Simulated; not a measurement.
# CsP3Zn4, r2SCAN: a self-consistent calculation at fixed positions

Program: an electronic-structure code (development build), plane waves with its own PAW datasets. The cell is strained, with displaced atoms. It was generated, and needn't be a real material.

## Input

Lengths are in Å, energies in eV and positions fractional. Keys for the starting density, mixing and convergence are left out.

```yaml
crystal:
  lattice:
    - [3.919494, -0.01066, -0.088301]
    - [-0.01066, 3.829465, 0.016813]
    - [-0.223332, 0.042524, 10.279749]
  atoms:
    - { symbol: Cs, position: [0.996772, 0.998918, 0.494844] }
    - { symbol: P, position: [0.496299, 0.483522, 0.279113] }
    - { symbol: P, position: [0.465404, 0.490649, 0.731054] }
    - { symbol: P, position: [0.014355, 0.008728, 0.999349] }
    - { symbol: Zn, position: [0.974075, 0.50528, 0.151789] }
    - { symbol: Zn, position: [0.490664, 0.005263, 0.15418] }
    - { symbol: Zn, position: [0.981298, 0.503911, 0.839345] }
    - { symbol: Zn, position: [0.491849, 0.011118, 0.834567] }
kpoints:
  mp_grid: { grid: [5, 5, 2], shift: [0.0, 0.0, 0.5] }
magnetization:
  spin_polarized: false
scf:
  occupations: { method: fermi_dirac }
  lower_state_search: "off"
hamiltonian:
  pseudopotentials: { kind: paw }
  xc: r2scan
basis:
  ecutwfc: 500
```

## Result

- Free energy: -21268.5245 eV per cell, -2658.5656 eV per atom (its zero depends on the PAW datasets)
- Energy extrapolated to zero smearing: -21268.5234 eV per cell
- Valence electrons: 72
- k-points at the start of the run: 25
- Spin: not polarised

Electrons near each atom are the smooth valence density's integral over a sphere (radii in Å: Cs 1.40, P 1.39, Zn 1.40). The spheres may overlap, only waves up to 11 Å⁻¹ are summed, and the values aren't ionic charges.

| Atom | Electrons |
|---|---|
| Cs 1 | 6.70 |
| P 2 | 4.77 |
| P 3 | 5.04 |
| P 4 | 4.82 |
| Zn 5 | 11.57 |
| Zn 6 | 11.63 |
| Zn 7 | 11.67 |
| Zn 8 | 11.75 |

Long-wave Fourier components of the smooth valence density, as its integral over the cell times exp(-iG·r), in electrons:

| h k l | d, Å | Re | Im |
|---|---|---|---|
| 0 0 1 | 10.272 | 20.4 | 0.57 |
| 0 0 2 | 5.136 | -14.2 | -0.21 |
| 1 0 0 | 3.917 | 1.42 | 0.75 |
| 0 1 0 | 3.829 | 1.47 | -1.01 |
| 1 0 -1 | 3.715 | -1.31 | 0.77 |
| 1 0 1 | 3.607 | 0.30 | 0.53 |
| 0 1 1 | 3.598 | -0.84 | -0.43 |
| 0 1 -1 | 3.578 | -1.34 | -0.18 |
| 0 0 3 | 3.424 | -34.6 | -3.88 |
| 1 0 -2 | 3.183 | 9.90 | -0.33 |
| 0 1 2 | 3.082 | 8.48 | 0.25 |
| 0 1 -2 | 3.058 | 7.57 | 0.61 |
| 1 0 2 | 3.050 | 9.52 | 0.01 |
| 1 -1 0 | 2.745 | -24.8 | -4.33 |

This state isn't known to be the ground state.
